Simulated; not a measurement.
# ZrCs2Cl6, PBE: a self-consistent calculation at fixed positions

Program: an electronic-structure code (development build), plane waves with its own PAW datasets. The cell matches entry 1010196 of the Crystallography Open Database, at 1.042 times its volume per atom.

## Input

Lengths are in Å, energies in eV and positions fractional. Keys for the starting density, mixing and convergence are left out.

```yaml
crystal:
  lattice:
    - [0.0, 5.275696, 5.275696]
    - [5.275696, 0.0, 5.275696]
    - [5.275696, 5.275696, 0.0]
  atoms:
    - { symbol: Zr, position: [0.0, 0.0, 0.0] }
    - { symbol: Cs, position: [0.25, 0.25, 0.25] }
    - { symbol: Cs, position: [0.75, 0.75, 0.75] }
    - { symbol: Cl, position: [0.765, 0.235, 0.235] }
    - { symbol: Cl, position: [0.235, 0.765, 0.235] }
    - { symbol: Cl, position: [0.235, 0.765, 0.765] }
    - { symbol: Cl, position: [0.765, 0.235, 0.765] }
    - { symbol: Cl, position: [0.235, 0.235, 0.765] }
    - { symbol: Cl, position: [0.765, 0.765, 0.235] }
kpoints:
  mp_grid: { grid: [3, 3, 3], shift: [0.0, 0.0, 0.0] }
magnetization:
  spin_polarized: false
scf:
  occupations: { method: fermi_dirac }
  lower_state_search: "off"
hamiltonian:
  pseudopotentials: { kind: paw }
  xc: pbe
basis:
  ecutwfc: 420
```

## Result

- Free energy: -22020.5576 eV per cell, -2446.7286 eV per atom (its zero depends on the PAW datasets)
- Energy extrapolated to zero smearing: -22020.5576 eV per cell
- Valence electrons: 72
- k-points at the start of the run: 4
- Spin: not polarised

Electrons near each atom are the smooth valence density's integral over a sphere (radii in Å: Zr 1.40, Cs 1.40, Cl 1.28). The spheres may overlap, only waves up to 11 Å⁻¹ are summed, and the values aren't ionic charges.

| Atom | Electrons |
|---|---|
| Zr 1 | 9.96 |
| Cs 2 | 6.68 |
| Cs 3 | 6.68 |
| Cl 4 | 6.24 |
| Cl 5 | 6.24 |
| Cl 6 | 6.24 |
| Cl 7 | 6.24 |
| Cl 8 | 6.24 |
| Cl 9 | 6.24 |

Long-wave Fourier components of the smooth valence density, as its integral over the cell times exp(-iG·r), in electrons:

| h k l | d, Å | Re | Im |
|---|---|---|---|
| 0 0 1 | 6.092 | 13.0 | 0.00 |
| 0 1 0 | 6.092 | 13.0 | 0.00 |
| 1 0 0 | 6.092 | 13.0 | 0.00 |
| 1 1 1 | 6.092 | 13.0 | 0.00 |
| 0 1 1 | 5.276 | 8.53 | 0.00 |
| 1 0 1 | 5.276 | 8.53 | 0.00 |
| 1 1 0 | 5.276 | 8.53 | 0.00 |
| 0 1 -1 | 3.731 | 6.96 | 0.00 |
| 1 0 -1 | 3.731 | 6.96 | 0.00 |
| 1 1 2 | 3.731 | 6.96 | 0.00 |
| 1 2 1 | 3.731 | 6.96 | 0.00 |
| 1 -1 0 | 3.731 | 6.96 | 0.00 |
| 2 1 1 | 3.731 | 6.96 | 0.00 |
| 0 1 2 | 3.181 | 5.43 | 0.00 |

This state isn't known to be the ground state.
